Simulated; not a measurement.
# Cl8Nb2, r2SCAN: a self-consistent calculation at fixed positions

Program: an electronic-structure code (development build), plane waves with its own PAW datasets. The cell matches entry 4343693 of the Crystallography Open Database, at 1.025 times its volume per atom.

## Input

Lengths are in Å, energies in eV and positions fractional. Keys for the starting density, mixing and convergence are left out.

```yaml
crystal:
  lattice:
    - [0.0, 6.879013, 0.0]
    - [3.953905, -3.439507, 4.459835]
    - [4.25292, 3.439507, -4.459835]
  atoms:
    - { symbol: Cl, position: [0.66734, 0.19182, 0.85714] }
    - { symbol: Cl, position: [0.33266, 0.80818, 0.14286] }
    - { symbol: Cl, position: [0.26673, 0.7441, 0.69806] }
    - { symbol: Cl, position: [0.22069, 0.2559, 0.30194] }
    - { symbol: Cl, position: [0.73327, 0.2559, 0.30194] }
    - { symbol: Cl, position: [0.77931, 0.7441, 0.69806] }
    - { symbol: Cl, position: [0.2132, 0.24133, 0.81493] }
    - { symbol: Cl, position: [0.7868, 0.75867, 0.18507] }
    - { symbol: Nb, position: [0.22198, 0.0, 0.0] }
    - { symbol: Nb, position: [0.77802, 0.0, 0.0] }
kpoints:
  mp_grid: { grid: [4, 3, 3], shift: [0.5, 0.0, 0.0] }
magnetization:
  spin_polarized: false
scf:
  occupations: { method: methfessel_paxton, width: 0.0188 }
  lower_state_search: "off"
hamiltonian:
  pseudopotentials: { kind: paw }
  xc: r2scan
basis:
  ecutwfc: 500
```

## Result

- Free energy: -17810.6593 eV per cell, -1781.0659 eV per atom (its zero depends on the PAW datasets)
- Energy extrapolated to zero smearing: -17810.6593 eV per cell
- Valence electrons: 82
- k-points at the start of the run: 18
- Spin: not polarised

Electrons near each atom are the smooth valence density's integral over a sphere (radii in Å: Cl 1.28, Nb 1.40). The spheres may overlap, only waves up to 11 Å⁻¹ are summed, and the values aren't ionic charges.

| Atom | Electrons |
|---|---|
| Cl 1 | 6.33 |
| Cl 2 | 6.33 |
| Cl 3 | 6.25 |
| Cl 4 | 6.25 |
| Cl 5 | 6.25 |
| Cl 6 | 6.25 |
| Cl 7 | 6.28 |
| Cl 8 | 6.28 |
| Nb 9 | 11.39 |
| Nb 10 | 11.39 |

Long-wave Fourier components of the smooth valence density, as its integral over the cell times exp(-iG·r), in electrons:

| h k l | d, Å | Re | Im |
|---|---|---|---|
| 0 0 1 | 6.141 | 25.7 | 0.00 |
| 0 1 0 | 5.939 | 25.0 | 0.00 |
| 1 0 0 | 5.447 | 1.46 | 0.00 |
| 1 -1 1 | 5.447 | 1.46 | 0.00 |
| 1 0 1 | 5.271 | 3.26 | 0.00 |
| 1 -1 0 | 5.271 | 3.26 | 0.00 |
| 0 1 -1 | 4.460 | 23.8 | 0.00 |
| 0 1 1 | 4.101 | 17.3 | 0.00 |
| 1 -1 2 | 3.441 | -1.13 | 0.00 |
| 1 0 -1 | 3.441 | -1.13 | 0.00 |
| 2 -1 1 | 3.439 | -14.0 | 0.00 |
| 1 1 0 | 3.369 | 0.10 | 0.00 |
| 1 -2 1 | 3.369 | 0.10 | 0.00 |
| 1 0 2 | 3.309 | 0.61 | 0.00 |

This state isn't known to be the ground state.
